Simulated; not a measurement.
# Pt3Er3In3, a composed functional: a self-consistent calculation at fixed positions

Program: an electronic-structure code (development build), plane waves with its own PAW datasets. The cell is strained, with displaced atoms. It was generated, and needn't be a real material.

## Input

Lengths are in Å, energies in eV and positions fractional. Keys for the starting density, mixing and convergence are left out.

```yaml
crystal:
  lattice:
    - [7.672521, -0.147414, 0.089257]
    - [-3.963925, 6.826941, 0.022926]
    - [0.044694, 0.039059, 3.877069]
  atoms:
    - { symbol: Pt, position: [0.288009, 0.632961, 0.975876] }
    - { symbol: Pt, position: [0.652836, 0.331147, 0.036846] }
    - { symbol: Er, position: [0.566109, 0.958586, 0.497469] }
    - { symbol: Er, position: [0.398672, 0.412491, 0.530485] }
    - { symbol: Er, position: [0.97792, 0.574176, 0.475501] }
    - { symbol: Pt, position: [0.008834, 0.992302, 0.485219] }
    - { symbol: In, position: [0.270196, 0.024724, 0.979964] }
    - { symbol: In, position: [0.737693, 0.761826, 0.989226] }
    - { symbol: In, position: [0.003197, 0.239266, 0.022574] }
kpoints:
  mp_grid: { grid: [3, 3, 5], shift: [0.5, 0.0, 0.5] }
magnetization:
  spin_polarized: false
scf:
  occupations: { method: fermi_dirac }
  lower_state_search: "off"
hamiltonian:
  pseudopotentials: { kind: paw }
  xc: { exchange: { rpw86: 0.59, rpbe: 0.41 }, correlation: pbe }
basis:
  ecutwfc: 420
```

## Result

- Free energy: -91012.8957 eV per cell, -10112.5440 eV per atom (its zero depends on the PAW datasets)
- Energy extrapolated to zero smearing: -91012.0412 eV per cell
- Valence electrons: 159
- k-points at the start of the run: 23
- Spin: not polarised

Electrons near each atom are the smooth valence density's integral over a sphere (radii in Å: Pt 1.40, Er 1.40, In 1.40). The spheres may overlap, only waves up to 11 Å⁻¹ are summed, and the values aren't ionic charges.

| Atom | Electrons |
|---|---|
| Pt 1 | 17.03 |
| Pt 2 | 16.97 |
| Er 3 | 20.00 |
| Er 4 | 20.04 |
| Er 5 | 20.03 |
| Pt 6 | 17.12 |
| In 7 | 11.63 |
| In 8 | 11.59 |
| In 9 | 11.60 |

Long-wave Fourier components of the smooth valence density, as its integral over the cell times exp(-iG·r), in electrons:

| h k l | d, Å | Re | Im |
|---|---|---|---|
| 1 -1 0 | 6.779 | 0.54 | 1.67 |
| 0 1 0 | 6.748 | -5.18 | 0.53 |
| 1 0 0 | 6.559 | -2.33 | -4.56 |
| 1 -2 0 | 3.947 | 17.4 | 16.2 |
| 0 0 1 | 3.876 | -9.58 | -1.44 |
| 2 -1 0 | 3.833 | 11.1 | -13.6 |
| 1 1 0 | 3.817 | 0.58 | 13.0 |
| 0 1 1 | 3.391 | -7.29 | -6.78 |
| 2 -2 0 | 3.390 | 15.6 | 1.29 |
| 1 0 1 | 3.382 | 2.96 | -6.53 |
| 1 -1 1 | 3.380 | -8.49 | 4.11 |
| 0 2 0 | 3.374 | 25.9 | 6.18 |
| 1 -1 -1 | 3.349 | -1.52 | -5.21 |
| 0 1 -1 | 3.331 | -1.97 | -5.45 |

This state isn't known to be the ground state.
